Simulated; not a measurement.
# PtF2, PBE: a self-consistent calculation at fixed positions

Program: an electronic-structure code (development build), plane waves with its own PAW datasets. The system is an isolated atom, molecule or cluster in a periodic box.

## Input

Lengths are in Å, energies in eV and positions fractional. Keys for the starting density, mixing and convergence are left out.

```yaml
crystal:
  lattice:
    - [12.343058, 0.0, 0.0]
    - [0.0, 12.343058, 0.0]
    - [0.0, 0.0, 12.343058]
  atoms:
    - { symbol: Pt, position: [0.5, 0.5, 0.5], spin: 2.0 }
    - { symbol: F, position: [0.62619869, 0.5, 0.587547883] }
    - { symbol: F, position: [0.37380131, 0.5, 0.587547883] }
kpoints:
  mp_grid: { grid: [1, 1, 1], shift: [0.0, 0.0, 0.0] }
magnetization:
  spin_polarized: true
scf:
  occupations: { method: gaussian, width: 0.1368 }
hamiltonian:
  pseudopotentials: { kind: paw }
  xc: pbe
basis:
  ecutwfc: 420
```

## Result

- Free energy: -14134.2027 eV per cell, -4711.4009 eV per atom (its zero depends on the PAW datasets)
- Energy extrapolated to zero smearing: -14134.2027 eV per cell
- Valence electrons: 32
- k-points at the start of the run: 1 (the crystal's symmetry wasn't imposed)
- Spin: collinear, with every site's spin moment under 0.01 μB

Electrons near each atom are the smooth valence density's integral over a sphere (radii in Å: Pt 1.40, F 0.96). The spheres may overlap, only waves up to 11 Å⁻¹ are summed, and the values aren't ionic charges.

| Atom | Electrons |
|---|---|
| Pt 1 | 16.88 |
| F 2 | 6.63 |
| F 3 | 6.63 |

Long-wave Fourier components of the smooth valence density, as its integral over the cell times exp(-iG·r), in electrons:

| h k l | d, Å | Re | Im |
|---|---|---|---|
| 0 0 1 | 12.343 | -29.1 | 7.44 |
| 0 1 0 | 12.343 | -31.1 | 0.00 |
| 1 0 0 | 12.343 | -27.0 | 0.00 |
| 0 1 1 | 8.728 | 28.3 | -7.30 |
| 0 1 -1 | 8.728 | 28.3 | 7.30 |
| 1 0 1 | 8.728 | 24.8 | -5.12 |
| 1 0 -1 | 8.728 | 24.8 | 5.12 |
| 1 1 0 | 8.728 | 26.2 | 0.00 |
| 1 -1 0 | 8.728 | 26.2 | 0.00 |
| 1 1 1 | 7.126 | -24.1 | 5.03 |
| 1 1 -1 | 7.126 | -24.1 | -5.03 |
| 1 -1 1 | 7.126 | -24.1 | 5.03 |
| 1 -1 -1 | 7.126 | -24.1 | -5.03 |
| 0 0 2 | 6.171 | 21.6 | -12.0 |

This state isn't known to be the ground state.
